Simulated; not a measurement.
# Au4Ge4Sc4, PBE: a self-consistent calculation at fixed positions

Program: an electronic-structure code (development build), plane waves with its own PAW datasets. The cell is a crystal's, with a point defect. It was generated, and needn't be a real material.

## Input

Lengths are in Å, energies in eV and positions fractional. Keys for the starting density, mixing and convergence are left out.

```yaml
crystal:
  lattice:
    - [-3.15106, 3.20801, 6.259299]
    - [3.180558, -3.10435, 6.222219]
    - [3.219029, 3.2094, 0.03329]
  atoms:
    - { symbol: Au, position: [0.003756, 0.0005, 0.986521] }
    - { symbol: Ge, position: [0.002793, 0.487452, 0.49845] }
    - { symbol: Ge, position: [0.483011, 0.990543, 0.526184] }
    - { symbol: Ge, position: [0.494496, 0.487995, 0.023564] }
    - { symbol: Ge, position: [0.347386, 0.377023, 0.492229] }
    - { symbol: Au, position: [0.366913, 0.895397, 0.989005] }
    - { symbol: Au, position: [0.852471, 0.348846, 0.018136] }
    - { symbol: Au, position: [0.847866, 0.915825, 0.477485] }
    - { symbol: Sc, position: [0.242467, 0.234235, 0.006127] }
    - { symbol: Sc, position: [0.241677, 0.737646, 0.541296] }
    - { symbol: Sc, position: [0.755838, 0.236822, 0.468786] }
    - { symbol: Sc, position: [0.745091, 0.755569, 0.032667] }
kpoints:
  mp_grid: { grid: [3, 3, 4], shift: [0.5, 0.5, 0.5] }
magnetization:
  spin_polarized: false
scf:
  occupations: { method: fermi_dirac }
  lower_state_search: "off"
hamiltonian:
  pseudopotentials: { kind: paw }
  xc: pbe
basis:
  ecutwfc: 420
```

## Result

- Free energy: -78324.1419 eV per cell, -6527.0118 eV per atom (its zero depends on the PAW datasets)
- Energy extrapolated to zero smearing: -78324.0230 eV per cell
- Valence electrons: 176
- k-points at the start of the run: 18
- Spin: not polarised

Electrons near each atom are the smooth valence density's integral over a sphere (radii in Å: Au 1.40, Ge 1.40, Sc 1.40). The spheres may overlap, only waves up to 11 Å⁻¹ are summed, and the values aren't ionic charges.

| Atom | Electrons |
|---|---|
| Au 1 | 18.03 |
| Ge 2 | 12.85 |
| Ge 3 | 12.95 |
| Ge 4 | 12.84 |
| Ge 5 | 13.14 |
| Au 6 | 18.17 |
| Au 7 | 18.14 |
| Au 8 | 18.16 |
| Sc 9 | 9.71 |
| Sc 10 | 9.52 |
| Sc 11 | 9.91 |
| Sc 12 | 9.45 |

Long-wave Fourier components of the smooth valence density, as the integral over the cell of the density times exp(-iG·r), in electrons:

| h k l | d, Å | Re | Im |
|---|---|---|---|
| 1 0 0 | 7.297 | 6.99 | 2.11 |
| 0 1 0 | 7.239 | 15.2 | -5.06 |
| 1 1 0 | 6.240 | 7.63 | -5.20 |
| 0 0 1 | 4.545 | 7.43 | -3.56 |
| 1 -1 0 | 4.470 | -1.19 | 7.19 |
| 0 1 1 | 3.869 | -0.51 | 1.88 |
| 1 0 1 | 3.869 | 7.73 | -2.77 |
| 1 0 -1 | 3.847 | -8.36 | 0.16 |
| 0 1 -1 | 3.830 | 6.80 | -7.55 |
| 2 1 0 | 3.784 | 5.51 | 9.90 |
| 1 2 0 | 3.760 | -2.10 | -4.88 |
| 1 1 1 | 3.700 | 22.5 | -50.2 |
| 2 0 0 | 3.648 | 2.93 | 49.9 |
| 1 1 -1 | 3.648 | 18.0 | -48.8 |

This state isn't known to be the ground state.
